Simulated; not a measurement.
# PIr2, PBE with spin-orbit coupling: a self-consistent calculation at fixed positions

Program: an electronic-structure code (development build), plane waves with its own PAW datasets. The cell is strained, with displaced atoms. It was generated, and needn't be a real material.

## Input

Lengths are in Å, energies in eV and positions fractional. Keys for the starting density, mixing and convergence are left out.

```yaml
crystal:
  lattice:
    - [-0.001817, 2.690489, 2.727664]
    - [2.69943, 0.009329, 2.716517]
    - [2.699643, 2.679555, 0.009116]
  atoms:
    - { symbol: P, position: [0.008309, 0.995761, 0.985113] }
    - { symbol: Ir, position: [0.250259, 0.260802, 0.244315] }
    - { symbol: Ir, position: [0.755386, 0.753181, 0.736999] }
kpoints:
  mp_grid: { grid: [6, 6, 6], shift: [0.5, 0.0, 0.5] }
magnetization:
  noncollinear: true
  spin_orbit: true
scf:
  occupations: { method: fermi_dirac }
hamiltonian:
  pseudopotentials: { kind: paw_fr }
  xc: pbe
basis:
  ecutwfc: 420
```

## Result

- Free energy: -24690.6575 eV per cell, -8230.2192 eV per atom (its zero depends on the PAW datasets)
- Energy extrapolated to zero smearing: -24690.6422 eV per cell
- Valence electrons: 39
- k-points at the start of the run: 108
- Spin: spinor wavefunctions, with every site's spin moment under 0.01 μB

Electrons near each atom are the smooth valence density's integral over a sphere (radii in Å: P 1.39, Ir 1.40). The spheres may overlap, only waves up to 11 Å⁻¹ are summed, and the values aren't ionic charges.

| Atom | Electrons |
|---|---|
| P 1 | 6.27 |
| Ir 2 | 16.62 |
| Ir 3 | 16.62 |

Long-wave Fourier components of the smooth valence density, as its integral over the cell times exp(-iG·r), in electrons:

| h k l | d, Å | Re | Im |
|---|---|---|---|
| 1 0 0 | 3.126 | 2.23 | -0.11 |
| 1 1 1 | 3.123 | 2.53 | 0.13 |
| 0 0 1 | 3.109 | 1.39 | 0.15 |
| 0 1 0 | 3.109 | 1.38 | 0.07 |
| 1 1 0 | 2.717 | -16.5 | 1.08 |
| 0 1 1 | 2.700 | -16.4 | -0.08 |
| 1 0 1 | 2.680 | -16.3 | -0.67 |
| 1 0 -1 | 1.916 | 10.6 | -0.83 |
| 2 1 1 | 1.915 | 10.7 | -0.21 |
| 1 2 1 | 1.915 | 10.6 | -0.46 |
| 1 -1 0 | 1.903 | 10.5 | 0.25 |
| 1 1 2 | 1.902 | 10.5 | 0.61 |
| 0 1 -1 | 1.901 | 10.4 | -1.06 |
| 2 1 0 | 1.639 | -0.26 | 0.03 |

This state isn't known to be the ground state.
